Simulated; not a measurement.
# Th2Te2, PBE: a self-consistent calculation at fixed positions

Program: an electronic-structure code (development build), plane waves with its own PAW datasets. The cell is strained, with displaced atoms. It was generated, and needn't be a real material.

## Input

Lengths are in Å, energies in eV and positions fractional. Keys for the starting density, mixing and convergence are left out.

```yaml
crystal:
  lattice:
    - [3.981852, 0.088353, -3.852388]
    - [-0.010693, 3.775387, -0.099046]
    - [3.894298, -0.109739, 3.764833]
  atoms:
    - { symbol: Th, position: [0.979599, 0.549902, 0.442453] }
    - { symbol: Th, position: [0.528588, 0.584227, 0.00973] }
    - { symbol: Te, position: [0.013598, 0.968816, 0.981984] }
    - { symbol: Te, position: [0.575846, 0.970125, 0.438285] }
kpoints:
  mp_grid: { grid: [3, 5, 4], shift: [0.0, 0.0, 0.0] }
magnetization:
  spin_polarized: false
scf:
  occupations: { method: fermi_dirac }
  lower_state_search: "off"
hamiltonian:
  pseudopotentials: { kind: paw }
  xc: pbe
basis:
  ecutwfc: 420
```

## Result

- Free energy: -40429.0537 eV per cell, -10107.2634 eV per atom (its zero depends on the PAW datasets)
- Energy extrapolated to zero smearing: -40429.0142 eV per cell
- Valence electrons: 56
- k-points at the start of the run: 31
- Spin: not polarised

Electrons near each atom are the smooth valence density's integral over a sphere (radii in Å: Th 1.40, Te 1.40). The spheres may overlap, only waves up to 11 Å⁻¹ are summed, and the values aren't ionic charges.

| Atom | Electrons |
|---|---|
| Th 1 | 8.74 |
| Th 2 | 8.71 |
| Te 3 | 14.31 |
| Te 4 | 14.49 |

Long-wave Fourier components of the smooth valence density, as its integral over the cell times exp(-iG·r), in electrons:

| h k l | d, Å | Re | Im |
|---|---|---|---|
| 1 0 0 | 5.535 | 1.51 | 7.67 |
| 0 0 1 | 5.410 | 1.43 | -7.05 |
| 1 0 1 | 3.937 | 11.8 | -2.14 |
| 1 0 -1 | 3.804 | 7.02 | -8.84 |
| 0 1 0 | 3.772 | 11.8 | 9.00 |
| 1 1 0 | 3.167 | -0.68 | 1.84 |
| 0 1 -1 | 3.156 | -0.40 | 1.94 |
| 1 -1 0 | 3.069 | 1.85 | 2.81 |
| 0 1 1 | 3.035 | 1.80 | 0.15 |
| 2 0 0 | 2.768 | 19.6 | -8.88 |
| 1 1 -1 | 2.751 | 20.6 | -8.97 |
| 1 -1 1 | 2.732 | 21.8 | -0.72 |
| 1 1 1 | 2.715 | 21.9 | 1.20 |
| 0 0 2 | 2.705 | 19.6 | 9.48 |

This state isn't known to be the ground state.
